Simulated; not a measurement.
# SmBa2SbO6, PBE: a self-consistent calculation at fixed positions

Program: an electronic-structure code (development build), plane waves with its own PAW datasets. The cell matches entry 1535910 of the Crystallography Open Database, at 1.015 times its volume per atom.

## Input

Lengths are in Å, energies in eV and positions fractional. Keys for the starting density, mixing and convergence are left out.

```yaml
crystal:
  lattice:
    - [0.0, 4.272501, 4.272501]
    - [4.272501, 0.0, 4.272501]
    - [4.272501, 4.272501, 0.0]
  atoms:
    - { symbol: Sm, position: [0.5, 0.5, 0.5] }
    - { symbol: Ba, position: [0.25, 0.25, 0.25] }
    - { symbol: Ba, position: [0.75, 0.75, 0.75] }
    - { symbol: Sb, position: [0.0, 0.0, 0.0] }
    - { symbol: O, position: [0.765, 0.235, 0.235] }
    - { symbol: O, position: [0.235, 0.765, 0.235] }
    - { symbol: O, position: [0.235, 0.765, 0.765] }
    - { symbol: O, position: [0.765, 0.235, 0.765] }
    - { symbol: O, position: [0.235, 0.235, 0.765] }
    - { symbol: O, position: [0.765, 0.765, 0.235] }
kpoints:
  mp_grid: { grid: [4, 4, 4], shift: [0.0, 0.0, 0.0] }
magnetization:
  spin_polarized: false
scf:
  occupations: { method: fermi_dirac }
  lower_state_search: "off"
hamiltonian:
  pseudopotentials: { kind: paw }
  xc: pbe
basis:
  ecutwfc: 420
```

## Result

- Free energy: -30038.9777 eV per cell, -3003.8978 eV per atom (its zero depends on the PAW datasets)
- Energy extrapolated to zero smearing: -30038.5552 eV per cell
- Valence electrons: 87
- k-points at the start of the run: 8
- Spin: not polarised

Electrons near each atom are the smooth valence density's integral over a sphere (radii in Å: Sm 1.40, Ba 1.40, Sb 1.40, O 0.95). The spheres may overlap, only waves up to 11 Å⁻¹ are summed, and the values aren't ionic charges.

| Atom | Electrons |
|---|---|
| Sm 1 | 13.94 |
| Ba 2 | 7.35 |
| Ba 3 | 7.35 |
| Sb 4 | 13.86 |
| O 5 | 5.70 |
| O 6 | 5.70 |
| O 7 | 5.70 |
| O 8 | 5.70 |
| O 9 | 5.70 |
| O 10 | 5.70 |

Long-wave Fourier components of the smooth valence density, as its integral over the cell times exp(-iG·r), in electrons:

| h k l | d, Å | Re | Im |
|---|---|---|---|
| 0 0 1 | 4.934 | 2.57 | 0.00 |
| 0 1 0 | 4.934 | 2.57 | 0.00 |
| 1 0 0 | 4.934 | 2.57 | 0.00 |
| 1 1 1 | 4.934 | 2.57 | 0.00 |
| 0 1 1 | 4.272 | 21.9 | 0.00 |
| 1 0 1 | 4.272 | 21.9 | 0.00 |
| 1 1 0 | 4.272 | 21.9 | 0.00 |
| 0 1 -1 | 3.021 | 15.6 | 0.00 |
| 1 0 -1 | 3.021 | 15.6 | 0.00 |
| 1 1 2 | 3.021 | 15.6 | 0.00 |
| 1 2 1 | 3.021 | 15.6 | 0.00 |
| 1 -1 0 | 3.021 | 15.6 | 0.00 |
| 2 1 1 | 3.021 | 15.6 | 0.00 |
| 0 1 2 | 2.576 | -0.43 | 0.00 |

This state isn't known to be the ground state.
